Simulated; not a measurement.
# GaRu, HSE06: a self-consistent calculation at fixed positions

Program: an electronic-structure code (development build), plane waves with its own PAW datasets. The cell matches entry 1523920 of the Crystallography Open Database, at 1.014 times its volume per atom.

## Input

Lengths are in Å, energies in eV and positions fractional. Keys for the starting density, mixing and convergence are left out.

```yaml
crystal:
  lattice:
    - [3.023583, 0.0, 0.0]
    - [0.0, 3.023583, 0.0]
    - [0.0, 0.0, 3.023583]
  atoms:
    - { symbol: Ga, position: [0.0, 0.0, 0.0] }
    - { symbol: Ru, position: [0.5, 0.5, 0.5] }
kpoints:
  mp_grid: { grid: [4, 4, 4], shift: [0, 0, 0] }
magnetization:
  spin_polarized: false
scf:
  occupations: { method: fermi_dirac, width: 0.0687 }
hamiltonian:
  pseudopotentials: { kind: paw }
  xc: hse06
basis:
  ecutwfc: 420
```

## Result

The hybrid ran on the mesh above. Its free energy and density were then corrected to a 6×6×6 mesh, by adding the change that a PBE run showed between the two meshes.

- Free energy: -9664.6619 eV per cell, -4832.3309 eV per atom (its zero depends on the PAW datasets)
- Valence electrons: 29
- k-points at the start of the run: 10
- Spin: not polarised

Electrons near each atom are the smooth valence density's integral over a sphere (radii in Å: Ga 1.40, Ru 1.40). The spheres may overlap, only waves up to 11 Å⁻¹ are summed, and the values aren't ionic charges.

| Atom | Electrons |
|---|---|
| Ga 1 | 12.39 |
| Ru 2 | 15.42 |

Long-wave Fourier components of the smooth valence density, as its integral over the cell times exp(-iG·r), in electrons:

| h k l | d, Å | Re | Im |
|---|---|---|---|
| 0 0 1 | 3.024 | -0.66 | 0.00 |
| 0 1 0 | 3.024 | -0.66 | 0.00 |
| 1 0 0 | 3.024 | -0.66 | 0.00 |
| 0 1 1 | 2.138 | 13.7 | 0.00 |
| 0 1 -1 | 2.138 | 13.7 | 0.00 |
| 1 0 1 | 2.138 | 13.7 | 0.00 |
| 1 0 -1 | 2.138 | 13.7 | 0.00 |
| 1 1 0 | 2.138 | 13.7 | 0.00 |
| 1 -1 0 | 2.138 | 13.7 | 0.00 |
| 1 1 1 | 1.746 | 1.73 | 0.00 |
| 1 1 -1 | 1.746 | 1.73 | 0.00 |
| 1 -1 1 | 1.746 | 1.73 | 0.00 |
| 1 -1 -1 | 1.746 | 1.73 | 0.00 |
| 0 0 2 | 1.512 | 8.56 | 0.00 |

This state isn't known to be the ground state.
